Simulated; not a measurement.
# Co2F4, PBE: a self-consistent calculation at fixed positions

Program: an electronic-structure code (development build), plane waves with its own PAW datasets. The cell is a known structure type with other elements put in, at an estimated volume. It was generated, and needn't be a real material.

## Input

Lengths are in Å, energies in eV and positions fractional. Keys for the starting density, mixing and convergence are left out.

```yaml
crystal:
  lattice:
    - [0.0, 4.869554, 0.0]
    - [2.811442, 0.0, 0.0]
    - [0.0, 0.0, 4.675549]
  atoms:
    - { symbol: Co, position: [0.0, 0.0, 0.0], spin: 3.0 }
    - { symbol: Co, position: [0.5, 0.5, 0.0], spin: 3.0 }
    - { symbol: F, position: [0.333335, 0.999995, 0.25] }
    - { symbol: F, position: [0.833335, 0.499995, 0.25] }
    - { symbol: F, position: [0.166665, 0.500005, 0.75] }
    - { symbol: F, position: [0.666665, 5.0e-06, 0.75] }
kpoints:
  mp_grid: { grid: [4, 6, 4], shift: [0.5, 0.0, 0.5] }
magnetization:
  spin_polarized: true
scf:
  occupations: { method: fermi_dirac }
hamiltonian:
  pseudopotentials: { kind: paw }
  xc: pbe
basis:
  ecutwfc: 420
```

## Result

- Free energy: -13483.7140 eV per cell, -2247.2857 eV per atom (its zero depends on the PAW datasets)
- Energy extrapolated to zero smearing: -13483.6381 eV per cell
- Valence electrons: 62
- k-points at the start of the run: 32
- Spin: collinear
- Total spin moment of the cell: about 6.0 μB

Electrons near each atom are the smooth valence density's integral over a sphere (radii in Å: Co 1.39, F 0.96). The spheres may overlap, only waves up to 11 Å⁻¹ are summed, and the values aren't ionic charges. The spin moments are the program's own, from other spheres that don't overlap.

| Atom | Electrons | Spin moment, μB |
|---|---|---|
| Co 1 | 16.87 | 2.53 |
| Co 2 | 16.87 | 2.53 |
| F 3 | 6.74 | 0.16 |
| F 4 | 6.74 | 0.16 |
| F 5 | 6.74 | 0.16 |
| F 6 | 6.74 | 0.16 |

Long-wave Fourier components of the smooth valence density, as the integral over the cell of the density times exp(-iG·r), in electrons:

| h k l | d, Å | Re | Im |
|---|---|---|---|
| 0 0 1 | 4.676 | 29.1 | 0.00 |
| 1 1 0 | 2.435 | 12.6 | 0.00 |
| 1 -1 0 | 2.435 | 12.6 | 0.00 |
| 2 0 0 | 2.435 | 12.6 | 0.00 |
| 0 0 2 | 2.338 | 3.33 | 0.00 |
| 1 1 1 | 2.159 | 5.54 | 0.00 |
| 1 1 -1 | 2.159 | 35.3 | 0.00 |
| 1 -1 1 | 2.159 | 5.54 | 0.00 |
| 1 -1 -1 | 2.159 | 35.3 | 0.00 |
| 2 0 1 | 2.159 | 35.3 | 0.00 |
| 2 0 -1 | 2.159 | 5.54 | 0.00 |
| 1 1 2 | 1.686 | 22.8 | 0.00 |
| 1 1 -2 | 1.686 | 22.9 | 0.00 |
| 1 -1 2 | 1.686 | 22.8 | 0.00 |

This state isn't known to be the ground state.
